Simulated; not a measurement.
# Sc4Hg4, LDA: a self-consistent calculation at fixed positions

Program: an electronic-structure code (development build), plane waves with its own PAW datasets. The cell is a crystal's, with a point defect. It was generated, and needn't be a real material.

## Input

Lengths are in Å, energies in eV and positions fractional. Keys for the starting density, mixing and convergence are left out.

```yaml
crystal:
  lattice:
    - [6.940886, 3.495107, 0.007994]
    - [-0.010701, 7.011615, -0.016277]
    - [0.008066, -0.008139, 3.489169]
  atoms:
    - { symbol: Sc, position: [0.267657, 0.10816, 0.513216] }
    - { symbol: Sc, position: [0.230518, 0.664856, 0.558367] }
    - { symbol: Sc, position: [0.755288, 0.356827, 0.550096] }
    - { symbol: Hg, position: [0.719266, 0.933193, 0.450971] }
    - { symbol: Hg, position: [0.947702, 0.037615, 0.987188] }
    - { symbol: Sc, position: [0.027001, 0.517744, 0.042244] }
    - { symbol: Hg, position: [0.539518, 0.224828, 0.927872] }
    - { symbol: Hg, position: [0.490204, 0.724948, 0.062445] }
kpoints:
  mp_grid: { grid: [3, 3, 5], shift: [0.0, 0.0, 0.5] }
magnetization:
  spin_polarized: false
scf:
  occupations: { method: fermi_dirac }
  lower_state_search: "off"
hamiltonian:
  pseudopotentials: { kind: paw }
  xc: lda
basis:
  ecutwfc: 420
```

## Result

- Free energy: -62446.4946 eV per cell, -7805.8118 eV per atom (its zero depends on the PAW datasets)
- Energy extrapolated to zero smearing: -62446.3388 eV per cell
- Valence electrons: 124
- k-points at the start of the run: 23
- Spin: not polarised

Electrons near each atom are the smooth valence density's integral over a sphere (radii in Å: Sc 1.40, Hg 1.40). The spheres may overlap, only waves up to 11 Å⁻¹ are summed, and the values aren't ionic charges.

| Atom | Electrons |
|---|---|
| Sc 1 | 9.48 |
| Sc 2 | 9.61 |
| Sc 3 | 9.71 |
| Hg 4 | 18.86 |
| Hg 5 | 18.86 |
| Sc 6 | 9.55 |
| Hg 7 | 18.93 |
| Hg 8 | 18.73 |

Long-wave Fourier components of the smooth valence density, as its integral over the cell times exp(-iG·r), in electrons:

| h k l | d, Å | Re | Im |
|---|---|---|---|
| 1 0 0 | 6.946 | -12.0 | 15.8 |
| 0 1 0 | 6.267 | 20.8 | -1.05 |
| 1 1 0 | 6.252 | 11.8 | 12.2 |
| 1 -1 0 | 3.869 | -5.20 | 16.2 |
| 2 1 0 | 3.859 | -6.81 | 5.13 |
| 1 2 0 | 3.506 | 14.8 | 9.03 |
| 0 0 1 | 3.489 | 12.6 | 1.17 |
| 2 0 0 | 3.473 | 10.1 | -3.73 |
| 0 2 0 | 3.134 | -1.47 | -11.4 |
| 2 2 0 | 3.126 | -7.69 | -10.1 |
| 1 0 1 | 3.124 | -0.35 | -0.82 |
| 1 0 -1 | 3.112 | -5.05 | -0.41 |
| 0 1 -1 | 3.057 | -15.3 | -2.04 |
| 1 1 -1 | 3.049 | 19.0 | -9.59 |

This state isn't known to be the ground state.
